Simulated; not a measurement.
# Cu5Si, LDA +U with spin-orbit coupling: a self-consistent calculation at fixed positions

Program: an electronic-structure code (development build), plane waves with its own PAW datasets. The cell is a known structure type with other elements put in, at an estimated volume. It was generated, and needn't be a real material.

## Input

Lengths are in Å, energies in eV and positions fractional. Keys for the starting density, mixing and convergence are left out.

```yaml
crystal:
  lattice:
    - [0.0, 3.37249, 3.37249]
    - [3.37249, 0.0, 3.37249]
    - [3.37249, 3.37249, 0.0]
  atoms:
    - { symbol: Cu, position: [0.625, 0.625, 0.625], spin: 1, spin_axis: [0.70711, 0.70711, 0.0] }
    - { symbol: Cu, position: [0.125, 0.625, 0.625], spin: 1, spin_axis: [0.70711, 0.70711, 0.0] }
    - { symbol: Cu, position: [0.625, 0.625, 0.125], spin: 1, spin_axis: [0.70711, 0.70711, 0.0] }
    - { symbol: Cu, position: [0.625, 0.125, 0.625], spin: 1, spin_axis: [0.70711, 0.70711, 0.0] }
    - { symbol: Cu, position: [0.25, 0.25, 0.25], spin: 1, spin_axis: [0.70711, 0.70711, 0.0] }
    - { symbol: Si, position: [0.0, 0.0, 0.0] }
kpoints:
  mp_grid: { grid: [5, 5, 5], shift: [0.0, 0.0, 0.0] }
magnetization:
  noncollinear: true
  spin_orbit: true
scf:
  occupations: { method: gaussian, width: 0.0844 }
hamiltonian:
  pseudopotentials: { kind: paw_fr }
  xc: lda
  hubbard:
    projectors: all-electron-ortho-atomic
    sites: [{ species: Cu, l: d, u_eff: 1.03 }]
basis:
  ecutwfc: 420
```

## Result

- Free energy: -33387.2821 eV per cell, -5564.5470 eV per atom (its zero depends on the PAW datasets)
- Energy extrapolated to zero smearing: -33387.2807 eV per cell
- Valence electrons: 99
- k-points at the start of the run: 45
- Spin: spinor wavefunctions, with every site's spin moment under 0.01 μB

Electrons near each atom are the smooth valence density's integral over a sphere (radii in Å: Cu 1.40, Si 1.40). The spheres may overlap, only waves up to 11 Å⁻¹ are summed, and the values aren't ionic charges.

| Atom | Electrons |
|---|---|
| Cu 1 | 18.82 |
| Cu 2 | 18.82 |
| Cu 3 | 18.82 |
| Cu 4 | 18.82 |
| Cu 5 | 18.46 |
| Si 6 | 3.04 |

Eigenvalues of the Hubbard occupation matrices (spin and orbital together):

- Cu 1 3d: 0.98 0.98 0.98 0.98 0.98 0.98 0.98 0.98 0.98 0.98
- Cu 2 3d: 0.98 0.98 0.98 0.98 0.98 0.98 0.98 0.98 0.98 0.98
- Cu 3 3d: 0.98 0.98 0.98 0.98 0.98 0.98 0.98 0.98 0.98 0.98
- Cu 4 3d: 0.98 0.98 0.98 0.98 0.98 0.98 0.98 0.98 0.98 0.98
- Cu 5 3d: 0.98 0.98 0.98 0.98 0.98 0.98 0.98 0.98 0.98 0.98

Long-wave Fourier components of the smooth valence density, as its integral over the cell times exp(-iG·r), in electrons:

| h k l | d, Å | Re | Im |
|---|---|---|---|
| 1 1 1 | 3.894 | -21.0 | -6.68 |
| 0 0 1 | 3.894 | -21.0 | 6.68 |
| 0 1 0 | 3.894 | -21.0 | 6.68 |
| 1 0 0 | 3.894 | -21.0 | 6.68 |
| 0 1 1 | 3.373 | -13.9 | 0.00 |
| 1 0 1 | 3.373 | -13.9 | 0.00 |
| 1 1 0 | 3.373 | -13.9 | 0.00 |
| 1 1 2 | 2.385 | 13.3 | 0.00 |
| 1 2 1 | 2.385 | 13.3 | 0.00 |
| 1 -1 0 | 2.385 | 13.3 | 0.00 |
| 2 1 1 | 2.385 | 13.3 | 0.00 |
| 0 1 -1 | 2.385 | 13.3 | 0.00 |
| 1 0 -1 | 2.385 | 13.3 | 0.00 |
| 1 -1 1 | 2.034 | 16.3 | -27.8 |

This state isn't known to be the ground state.
